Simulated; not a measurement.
# Li2N2H6, a composed functional: a self-consistent calculation at fixed positions

Program: an electronic-structure code (development build), plane waves with its own PAW datasets. The cell is a known structure type with other elements put in, at an estimated volume. It was generated, and needn't be a real material.

## Input

Lengths are in Å, energies in eV and positions fractional. Keys for the starting density, mixing and convergence are left out.

```yaml
crystal:
  lattice:
    - [1.848133, -4.146112, 0.0]
    - [0.0, 2.484958, -3.798797]
    - [5.574768, 0.0, 0.0]
  atoms:
    - { symbol: Li, position: [0.0, 0.0, 0.0] }
    - { symbol: Li, position: [0.0, 0.5, 0.5] }
    - { symbol: "N", position: [0.5, 0.75, 0.75] }
    - { symbol: "N", position: [0.5, 0.25, 0.25] }
    - { symbol: H, position: [0.986, 0.75, 0.75] }
    - { symbol: H, position: [0.5, 0.236, 0.75] }
    - { symbol: H, position: [0.014, 0.264, 0.75] }
    - { symbol: H, position: [0.014, 0.25, 0.25] }
    - { symbol: H, position: [0.5, 0.764, 0.25] }
    - { symbol: H, position: [0.986, 0.736, 0.25] }
kpoints:
  mp_grid: { grid: [4, 3, 2], shift: [0, 0, 0] }
magnetization:
  spin_polarized: false
scf:
  occupations: { method: gaussian, width: 0.0134 }
hamiltonian:
  pseudopotentials: { kind: paw }
  xc:
    exchange: hjs_pbesol
    correlation: pbesol
    exx: { coeff: 0.182, omega: 0.288 }
basis:
  ecutwfc: 420
```

## Result

The hybrid ran on the mesh above. Its free energy and density were then corrected to a 5×5×4 mesh, by adding the change that a PBEsol run showed between the two meshes.

- Free energy: -1241.7617 eV per cell, -124.1762 eV per atom (its zero depends on the PAW datasets)
- Valence electrons: 22
- k-points at the start of the run: 14
- Spin: not polarised

Electrons near each atom are the smooth valence density's integral over a sphere (radii in Å: Li 1.40, N 1.02, H 0.66). The spheres may overlap, only waves up to 11 Å⁻¹ are summed, and the values aren't ionic charges.

| Atom | Electrons |
|---|---|
| Li 1 | 3.02 |
| Li 2 | 3.02 |
| N 3 | 4.09 |
| N 4 | 4.09 |
| H 5 | 0.46 |
| H 6 | 0.46 |
| H 7 | 0.46 |
| H 8 | 0.46 |
| H 9 | 0.46 |
| H 10 | 0.46 |

Long-wave Fourier components of the smooth valence density, as its integral over the cell times exp(-iG·r), in electrons:

| h k l | d, Å | Re | Im |
|---|---|---|---|
| 1 0 0 | 3.470 | -1.97 | 0.00 |
| 1 -1 1 | 3.470 | -1.95 | 0.00 |
| 0 1 1 | 3.470 | -1.94 | 0.00 |
| 0 1 -1 | 2.691 | 7.98 | 0.00 |
| 1 0 2 | 2.691 | 8.02 | 0.00 |
| 1 -1 -1 | 2.691 | 8.02 | 0.00 |
| 0 0 2 | 2.460 | -4.35 | 0.00 |
| 1 1 1 | 2.270 | 7.01 | 0.00 |
| 1 -2 0 | 2.270 | 7.00 | 0.00 |
| 2 -1 1 | 2.270 | 7.01 | 0.00 |
| 1 -2 -1 | 2.061 | -0.28 | 0.00 |
| 2 -1 2 | 2.061 | -0.28 | 0.00 |
| 1 1 0 | 2.061 | -0.28 | 0.00 |
| 1 1 2 | 2.061 | 0.28 | 0.00 |

This state isn't known to be the ground state.
